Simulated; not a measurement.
# YbO2H4, RPBE: a self-consistent calculation at fixed positions

Program: an electronic-structure code (development build), plane waves with its own PAW datasets. The system is an isolated atom, molecule or cluster in a periodic box.

## Input

Lengths are in Å, energies in eV and positions fractional. Keys for the starting density, mixing and convergence are left out.

```yaml
crystal:
  lattice:
    - [12.653394, 0.0, 0.0]
    - [0.0, 14.003696, 0.0]
    - [0.0, 0.0, 13.981299]
  atoms:
    - { symbol: Yb, position: [0.462666779, 0.556357455, 0.464449275], spin: 1 }
    - { symbol: O, position: [0.432021356, 0.383125993, 0.51211255] }
    - { symbol: H, position: [0.492959482, 0.342320163, 0.515046878] }
    - { symbol: O, position: [0.400482899, 0.657679837, 0.596427973] }
    - { symbol: H, position: [0.431538201, 0.64915799, 0.657131472] }
    - { symbol: H, position: [0.378850702, 0.5832234, 0.342868528] }
    - { symbol: H, position: [0.621149298, 0.573999227, 0.444782325] }
kpoints:
  mp_grid: { grid: [1, 1, 1], shift: [0.0, 0.0, 0.0] }
magnetization:
  spin_polarized: true
scf:
  occupations: { method: gaussian, width: 0.1791 }
hamiltonian:
  pseudopotentials: { kind: paw }
  xc: rpbe
basis:
  ecutwfc: 420
```

## Result

- Free energy: -15006.4782 eV per cell, -2143.7826 eV per atom (its zero depends on the PAW datasets)
- Energy extrapolated to zero smearing: -15006.4042 eV per cell
- Valence electrons: 40
- k-points at the start of the run: 1
- Spin: collinear
- Total spin moment of the cell: about 2.0 μB

Electrons near each atom are the smooth valence density's integral over a sphere (radii in Å: Yb 1.40, O 0.95, H 0.66). The spheres may overlap, only waves up to 11 Å⁻¹ are summed, and the values aren't ionic charges. The spin moments are the program's own, from other spheres that don't overlap.

| Atom | Electrons | Spin moment, μB |
|---|---|---|
| Yb 1 | 21.82 | 0.59 |
| O 2 | 5.67 | 0.12 |
| H 3 | 1.08 | 0.00 |
| O 4 | 5.71 | 0.10 |
| H 5 | 1.12 | 0.00 |
| H 6 | 0.59 | 0.24 |
| H 7 | 0.60 | 0.23 |

Long-wave Fourier components of the smooth valence density, as its integral over the cell times exp(-iG·r), in electrons:

| h k l | d, Å | Re | Im |
|---|---|---|---|
| 0 1 0 | 14.004 | -32.4 | 10.0 |
| 0 0 1 | 13.981 | -36.6 | -1.56 |
| 1 0 0 | 12.653 | -35.9 | -11.9 |
| 0 1 1 | 9.894 | 29.2 | -5.07 |
| 0 1 -1 | 9.894 | 30.7 | -11.2 |
| 1 1 0 | 9.389 | 32.7 | 0.31 |
| 1 -1 0 | 9.389 | 26.0 | 17.5 |
| 1 0 1 | 9.382 | 34.1 | 12.3 |
| 1 0 -1 | 9.382 | 32.1 | 8.70 |
| 1 1 1 | 7.794 | -29.4 | -2.61 |
| 1 1 -1 | 7.794 | -30.1 | 0.96 |
| 1 -1 1 | 7.794 | -25.3 | -19.2 |
| 1 -1 -1 | 7.794 | -24.4 | -10.8 |
| 0 2 0 | 7.002 | 15.1 | -15.3 |

This state isn't known to be the ground state.
